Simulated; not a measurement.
# NdNb3, PBE: a self-consistent calculation at fixed positions

Program: an electronic-structure code (development build), plane waves with its own PAW datasets. The cell is a known structure type with other elements put in, then strained and with its atoms displaced. It was generated, and needn't be a real material.

## Input

Lengths are in Å, energies in eV and positions fractional. Keys for the starting density, mixing and convergence are left out.

```yaml
crystal:
  lattice:
    - [4.267599, -0.00708, 0.049665]
    - [-0.00708, 4.216866, -0.012611]
    - [0.049665, -0.012611, 4.171517]
  atoms:
    - { symbol: Nd, position: [0.967053, 0.000791, 0.00523] }
    - { symbol: Nb, position: [0.995319, 0.499035, 0.506808] }
    - { symbol: Nb, position: [0.474543, 0.008373, 0.474488] }
    - { symbol: Nb, position: [0.475036, 0.464518, 0.026728] }
kpoints:
  mp_grid: { grid: [4, 4, 4], shift: [0.5, 0.0, 0.5] }
magnetization:
  spin_polarized: false
scf:
  occupations: { method: fermi_dirac }
  lower_state_search: "off"
hamiltonian:
  pseudopotentials: { kind: paw }
  xc: pbe
basis:
  ecutwfc: 420
```

## Result

- Free energy: -20984.3549 eV per cell, -5246.0887 eV per atom (its zero depends on the PAW datasets)
- Energy extrapolated to zero smearing: -20984.0944 eV per cell
- Valence electrons: 53
- k-points at the start of the run: 32
- Spin: not polarised

Electrons near each atom are the smooth valence density's integral over a sphere (radii in Å: Nd 1.40, Nb 1.40). The spheres may overlap, only waves up to 11 Å⁻¹ are summed, and the values aren't ionic charges.

| Atom | Electrons |
|---|---|
| Nd 1 | 12.09 |
| Nb 2 | 11.52 |
| Nb 3 | 11.56 |
| Nb 4 | 11.56 |

Long-wave Fourier components of the smooth valence density, as its integral over the cell times exp(-iG·r), in electrons:

| h k l | d, Å | Re | Im |
|---|---|---|---|
| 1 0 0 | 4.267 | 0.16 | -0.74 |
| 0 1 0 | 4.217 | 0.35 | -2.66 |
| 0 0 1 | 4.171 | 0.11 | -2.95 |
| 1 0 1 | 3.018 | -0.69 | 3.51 |
| 1 -1 0 | 3.004 | -0.24 | -0.67 |
| 1 1 0 | 2.994 | -0.83 | 2.90 |
| 0 1 -1 | 2.974 | 0.41 | -0.64 |
| 0 1 1 | 2.957 | -0.23 | -1.57 |
| 1 0 -1 | 2.948 | -0.07 | -1.10 |
| 1 -1 1 | 2.462 | 20.0 | 1.46 |
| 1 1 1 | 2.447 | 20.0 | 3.25 |
| 1 1 -1 | 2.418 | 19.1 | 3.87 |
| 1 -1 -1 | 2.414 | 19.7 | 2.24 |
| 2 0 0 | 2.133 | 15.4 | 4.27 |

This state isn't known to be the ground state.
